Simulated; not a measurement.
# LiCaU, PBEsol: a self-consistent calculation at fixed positions

Program: an electronic-structure code (development build), plane waves with its own PAW datasets. The cell matches entry 1525426 of the Crystallography Open Database, at 1.027 times its volume per atom.

## Input

Lengths are in Å, energies in eV and positions fractional. Keys for the starting density, mixing and convergence are left out.

```yaml
crystal:
  lattice:
    - [0.0, 5.287204, 0.0]
    - [5.287204, 0.0, 0.0]
    - [2.643602, 2.643602, -5.565133]
  atoms:
    - { symbol: Li, position: [0.0, 0.0, 0.0] }
    - { symbol: Ca, position: [0.25, 0.75, 0.5] }
    - { symbol: U, position: [0.5, 0.5, 0.0] }
kpoints:
  mp_grid: { grid: [4, 4, 3], shift: [0.0, 0.0, 0.0] }
magnetization:
  spin_polarized: false
scf:
  occupations: { method: fermi_dirac }
  lower_state_search: "off"
hamiltonian:
  pseudopotentials: { kind: paw }
  xc: pbesol
basis:
  ecutwfc: 420
```

## Result

- Free energy: -15896.4024 eV per cell, -5298.8008 eV per atom (its zero depends on the PAW datasets)
- Energy extrapolated to zero smearing: -15896.0005 eV per cell
- Valence electrons: 27
- k-points at the start of the run: 17
- Spin: not polarised

Electrons near each atom are the smooth valence density's integral over a sphere (radii in Å: Li 1.40, Ca 1.40, U 1.40). The spheres may overlap, only waves up to 11 Å⁻¹ are summed, and the values aren't ionic charges.

| Atom | Electrons |
|---|---|
| Li 1 | 2.37 |
| Ca 2 | 8.30 |
| U 3 | 10.74 |

Long-wave Fourier components of the smooth valence density, as the integral over the cell of the density times exp(-iG·r), in electrons:

| h k l | d, Å | Re | Im |
|---|---|---|---|
| 0 0 1 | 5.565 | 4.69 | 0.00 |
| 0 1 0 | 4.776 | -6.88 | 7.41 |
| 0 1 1 | 4.776 | -6.88 | -7.41 |
| 1 0 0 | 4.776 | -6.88 | -7.41 |
| 1 0 1 | 4.776 | -6.88 | 7.41 |
| 1 1 1 | 3.739 | 2.75 | 0.00 |
| 1 -1 0 | 3.739 | 2.75 | 0.00 |
| 1 1 0 | 3.103 | 13.3 | 0.00 |
| 1 1 2 | 3.103 | 13.3 | 0.00 |
| 1 -1 1 | 3.103 | 13.3 | 0.00 |
| 1 -1 -1 | 3.103 | 13.3 | 0.00 |
| 0 1 2 | 3.037 | -3.89 | 5.40 |
| 0 1 -1 | 3.037 | -3.89 | -5.41 |
| 1 0 2 | 3.037 | -3.89 | -5.40 |

This state isn't known to be the ground state.
